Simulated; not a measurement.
# ErRh3, PBE: a self-consistent calculation at fixed positions

Program: an electronic-structure code (development build), plane waves with its own PAW datasets. The cell is a known structure type with other elements put in, then strained and with its atoms displaced. It was generated, and needn't be a real material.

## Input

Lengths are in Å, energies in eV and positions fractional. Keys for the starting density, mixing and convergence are left out.

```yaml
crystal:
  lattice:
    - [4.058139, -0.028672, 0.042548]
    - [-0.028672, 4.286618, -0.120265]
    - [0.042548, -0.120265, 3.882043]
  atoms:
    - { symbol: Er, position: [0.021704, 0.015735, 0.994936] }
    - { symbol: Rh, position: [0.036561, 0.468885, 0.491954] }
    - { symbol: Rh, position: [0.489455, 0.038151, 0.407628] }
    - { symbol: Rh, position: [0.502053, 0.478555, 0.064985] }
kpoints:
  mp_grid: { grid: [5, 4, 5], shift: [0.5, 0.5, 0.5] }
magnetization:
  spin_polarized: false
scf:
  occupations: { method: fermi_dirac }
  lower_state_search: "off"
hamiltonian:
  pseudopotentials: { kind: paw }
  xc: pbe
basis:
  ecutwfc: 420
```

## Result

- Free energy: -31294.7563 eV per cell, -7823.6891 eV per atom (its zero depends on the PAW datasets)
- Energy extrapolated to zero smearing: -31294.4457 eV per cell
- Valence electrons: 73
- k-points at the start of the run: 50
- Spin: not polarised

Electrons near each atom are the smooth valence density's integral over a sphere (radii in Å: Er 1.40, Rh 1.40). The spheres may overlap, only waves up to 11 Å⁻¹ are summed, and the values aren't ionic charges.

| Atom | Electrons |
|---|---|
| Er 1 | 20.38 |
| Rh 2 | 16.30 |
| Rh 3 | 16.47 |
| Rh 4 | 16.39 |

Long-wave Fourier components of the smooth valence density, as the integral over the cell of the density times exp(-iG·r), in electrons:

| h k l | d, Å | Re | Im |
|---|---|---|---|
| 0 1 0 | 4.281 | 4.02 | -9.34 |
| 1 0 0 | 4.057 | 3.62 | -6.02 |
| 0 0 1 | 3.877 | 5.06 | -12.2 |
| 1 -1 0 | 2.964 | 5.13 | -0.91 |
| 0 1 -1 | 2.961 | 8.51 | 1.94 |
| 1 1 0 | 2.926 | 3.48 | 0.09 |
| 1 0 1 | 2.833 | 2.72 | 10.6 |
| 0 1 1 | 2.793 | 4.42 | 0.83 |
| 1 0 -1 | 2.774 | 3.47 | -8.29 |
| 1 -1 1 | 2.421 | 33.1 | -1.08 |
| 1 1 -1 | 2.364 | 33.3 | -5.38 |
| 1 1 1 | 2.308 | 34.9 | -1.28 |
| 1 -1 -1 | 2.293 | 34.4 | -4.66 |
| 0 2 0 | 2.140 | 31.2 | -0.83 |

This state isn't known to be the ground state. Spin polarisation was switched off, and a magnetic state may lie much lower.
